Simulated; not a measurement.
# Bi2Te6In3, PBE: a self-consistent calculation at fixed positions

Program: an electronic-structure code (development build), plane waves with its own PAW datasets. The cell is a known structure type with other elements put in, then strained and with its atoms displaced. It was generated, and needn't be a real material.

## Input

Lengths are in Å, energies in eV and positions fractional. Keys for the starting density, mixing and convergence are left out.

```yaml
crystal:
  lattice:
    - [2.120028, 3.6922, 0.02087]
    - [-2.123964, 3.694472, 0.005138]
    - [0.077291, -2.389701, 20.132645]
  atoms:
    - { symbol: Bi, position: [0.006794, 0.026709, 0.003169] }
    - { symbol: Te, position: [0.069755, 0.087385, 0.259044] }
    - { symbol: Te, position: [0.364893, 0.386029, 0.093894] }
    - { symbol: Te, position: [0.651268, 0.627658, 0.915524] }
    - { symbol: Bi, position: [0.302779, 0.265027, 0.82392] }
    - { symbol: Te, position: [0.891798, 0.937165, 0.737407] }
    - { symbol: Te, position: [0.795241, 0.814286, 0.431722] }
    - { symbol: In, position: [0.752453, 0.727289, 0.172129] }
    - { symbol: In, position: [0.450885, 0.460162, 0.350827] }
    - { symbol: Te, position: [0.232593, 0.203776, 0.555293] }
    - { symbol: In, position: [0.547728, 0.572747, 0.647951] }
kpoints:
  mp_grid: { grid: [5, 5, 1], shift: [0.5, 0.0, 0.5] }
magnetization:
  spin_polarized: false
scf:
  occupations: { method: fermi_dirac }
  lower_state_search: "off"
hamiltonian:
  pseudopotentials: { kind: paw }
  xc: pbe
basis:
  ecutwfc: 420
```

## Result

- Free energy: -83466.9354 eV per cell, -7587.9032 eV per atom (its zero depends on the PAW datasets)
- Energy extrapolated to zero smearing: -83466.8528 eV per cell
- Valence electrons: 165
- k-points at the start of the run: 13
- Spin: not polarised

Electrons near each atom are the smooth valence density's integral over a sphere (radii in Å: Bi 1.40, Te 1.40, In 1.40). The spheres may overlap, only waves up to 11 Å⁻¹ are summed, and the values aren't ionic charges.

| Atom | Electrons |
|---|---|
| Bi 1 | 12.85 |
| Te 2 | 14.15 |
| Te 3 | 14.20 |
| Te 4 | 14.19 |
| Bi 5 | 12.86 |
| Te 6 | 14.15 |
| Te 7 | 14.06 |
| In 8 | 11.49 |
| In 9 | 11.39 |
| Te 10 | 14.00 |
| In 11 | 11.38 |

Long-wave Fourier components of the smooth valence density, as its integral over the cell times exp(-iG·r), in electrons:

| h k l | d, Å | Re | Im |
|---|---|---|---|
| 0 0 1 | 20.140 | 7.46 | -0.49 |
| 0 0 2 | 10.070 | -3.64 | 0.74 |
| 0 0 3 | 6.713 | 1.82 | -2.45 |
| 0 0 4 | 5.035 | -3.54 | 0.38 |
| 0 0 5 | 4.028 | 3.33 | 3.72 |
| 1 1 -1 | 3.685 | 6.64 | 0.26 |
| 0 1 0 | 3.674 | 1.85 | -1.87 |
| 1 0 0 | 3.674 | -1.12 | 1.90 |
| 1 1 0 | 3.669 | -3.47 | 2.79 |
| 0 1 -1 | 3.656 | -4.61 | -2.61 |
| 1 0 -1 | 3.647 | 2.41 | 5.49 |
| 1 0 1 | 3.582 | 0.45 | -3.51 |
| 1 1 -2 | 3.582 | -9.66 | -2.59 |
| 0 1 1 | 3.574 | -2.40 | 0.16 |

This state isn't known to be the ground state.
